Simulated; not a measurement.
# Ni4S8, r2SCAN: a self-consistent calculation at fixed positions

Program: an electronic-structure code (development build), plane waves with its own PAW datasets. The cell is a known structure type with other elements put in, then strained and with its atoms displaced. It was generated, and needn't be a real material.

## Input

Lengths are in Å, energies in eV and positions fractional. Keys for the starting density, mixing and convergence are left out.

```yaml
crystal:
  lattice:
    - [5.549299, 0.073036, -0.046534]
    - [0.073036, 5.288711, 0.059551]
    - [-0.046534, 0.059551, 5.702666]
  atoms:
    - { symbol: Ni, position: [0.006785, 0.01341, 0.006897] }
    - { symbol: Ni, position: [0.518994, 0.007782, 0.499333] }
    - { symbol: Ni, position: [0.496091, 0.513268, 0.007662] }
    - { symbol: Ni, position: [0.001913, 0.488516, 0.491965] }
    - { symbol: S, position: [0.381301, 0.383708, 0.377154] }
    - { symbol: S, position: [0.128247, 0.596298, 0.890671] }
    - { symbol: S, position: [0.883315, 0.105759, 0.612623] }
    - { symbol: S, position: [0.623494, 0.884079, 0.11578] }
    - { symbol: S, position: [0.615095, 0.617066, 0.605644] }
    - { symbol: S, position: [0.881977, 0.375943, 0.119421] }
    - { symbol: S, position: [0.125091, 0.889233, 0.381179] }
    - { symbol: S, position: [0.382331, 0.125488, 0.890538] }
kpoints:
  mp_grid: { grid: [3, 4, 3], shift: [0.0, 0.0, 0.0] }
magnetization:
  spin_polarized: false
scf:
  occupations: { method: fermi_dirac }
  lower_state_search: "off"
hamiltonian:
  pseudopotentials: { kind: paw }
  xc: r2scan
basis:
  ecutwfc: 500
```

## Result

- Free energy: -30630.5243 eV per cell, -2552.5437 eV per atom (its zero depends on the PAW datasets)
- Energy extrapolated to zero smearing: -30630.4007 eV per cell
- Valence electrons: 120
- k-points at the start of the run: 19
- Spin: not polarised

Electrons near each atom are the smooth valence density's integral over a sphere (radii in Å: Ni 1.38, S 1.32). The spheres may overlap, only waves up to 11 Å⁻¹ are summed, and the values aren't ionic charges.

| Atom | Electrons |
|---|---|
| Ni 1 | 18.13 |
| Ni 2 | 18.19 |
| Ni 3 | 18.22 |
| Ni 4 | 18.04 |
| S 5 | 5.52 |
| S 6 | 5.47 |
| S 7 | 5.52 |
| S 8 | 5.50 |
| S 9 | 5.45 |
| S 10 | 5.54 |
| S 11 | 5.44 |
| S 12 | 5.46 |

Long-wave Fourier components of the smooth valence density, as its integral over the cell times exp(-iG·r), in electrons:

| h k l | d, Å | Re | Im |
|---|---|---|---|
| 0 0 1 | 5.701 | 0.11 | -3.29 |
| 1 0 0 | 5.547 | -0.16 | 0.31 |
| 0 1 0 | 5.286 | -0.04 | -2.65 |
| 1 0 -1 | 4.010 | -0.09 | -2.33 |
| 1 0 1 | 3.942 | -0.06 | -3.61 |
| 0 1 1 | 3.920 | -0.41 | 1.82 |
| 1 1 0 | 3.880 | 0.06 | -0.94 |
| 0 1 -1 | 3.834 | -0.36 | 0.54 |
| 1 -1 0 | 3.776 | 0.58 | 5.43 |
| 1 1 1 | 3.214 | 46.0 | -4.25 |
| 1 1 -1 | 3.201 | 46.8 | -2.88 |
| 1 -1 -1 | 3.188 | 46.8 | 0.64 |
| 1 -1 1 | 3.109 | 46.2 | -0.14 |
| 0 0 2 | 2.850 | 55.4 | -0.96 |

This state isn't known to be the ground state.
